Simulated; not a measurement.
# AlPbF6, PBE: a self-consistent calculation at fixed positions

Program: an electronic-structure code (development build), plane waves with its own PAW datasets. The cell is a known structure type with other elements put in, at an estimated volume. It was generated, and needn't be a real material.

## Input

Lengths are in Å, energies in eV and positions fractional. Keys for the starting density, mixing and convergence are left out.

```yaml
crystal:
  lattice:
    - [2.59726, 4.498584, 0.0]
    - [-2.59726, 4.498584, 0.0]
    - [-2.59726, 1.499525, 4.604156]
  atoms:
    - { symbol: Al, position: [0.0, 0.0, 0.0] }
    - { symbol: Pb, position: [0.5, 0.0, 0.5] }
    - { symbol: F, position: [0.239, 0.859, 0.76] }
    - { symbol: F, position: [0.902, 0.479, 0.76] }
    - { symbol: F, position: [0.619, 0.142, 0.76] }
    - { symbol: F, position: [0.761, 0.141, 0.24] }
    - { symbol: F, position: [0.098, 0.521, 0.24] }
    - { symbol: F, position: [0.381, 0.858, 0.24] }
kpoints:
  mp_grid: { grid: [4, 5, 4], shift: [0.0, 0.5, 0.5] }
magnetization:
  spin_polarized: false
scf:
  occupations: { method: fermi_dirac }
  lower_state_search: "off"
hamiltonian:
  pseudopotentials: { kind: paw }
  xc: pbe
basis:
  ecutwfc: 420
```

## Result

- Free energy: -17297.6412 eV per cell, -2162.2052 eV per atom (its zero depends on the PAW datasets)
- Energy extrapolated to zero smearing: -17297.5969 eV per cell
- Valence electrons: 59
- k-points at the start of the run: 40
- Spin: not polarised

Electrons near each atom are the smooth valence density's integral over a sphere (radii in Å: Al 1.40, Pb 1.40, F 0.96). The spheres may overlap, only waves up to 11 Å⁻¹ are summed, and the values aren't ionic charges.

| Atom | Electrons |
|---|---|
| Al 1 | 2.82 |
| Pb 2 | 12.26 |
| F 3 | 6.74 |
| F 4 | 6.74 |
| F 5 | 6.74 |
| F 6 | 6.74 |
| F 7 | 6.74 |
| F 8 | 6.74 |

Long-wave Fourier components of the smooth valence density, as its integral over the cell times exp(-iG·r), in electrons:

| h k l | d, Å | Re | Im |
|---|---|---|---|
| 0 0 1 | 4.604 | -6.55 | 0.00 |
| 0 1 1 | 4.277 | -6.80 | 0.00 |
| 1 0 0 | 4.277 | -6.80 | 0.00 |
| 1 1 0 | 4.277 | -6.80 | 0.00 |
| 0 1 0 | 3.769 | 12.9 | 0.00 |
| 1 0 -1 | 3.769 | 12.9 | 0.00 |
| 1 1 1 | 3.769 | 12.9 | 0.00 |
| 0 1 2 | 2.739 | 4.36 | 0.00 |
| 1 0 1 | 2.739 | 4.36 | 0.00 |
| 1 1 -1 | 2.739 | 4.36 | 0.00 |
| 1 -1 -1 | 2.597 | -8.05 | 0.00 |
| 1 2 1 | 2.597 | -8.05 | 0.00 |
| 2 1 0 | 2.597 | -8.05 | 0.00 |
| 1 1 2 | 2.354 | -6.75 | 0.00 |

This state isn't known to be the ground state.
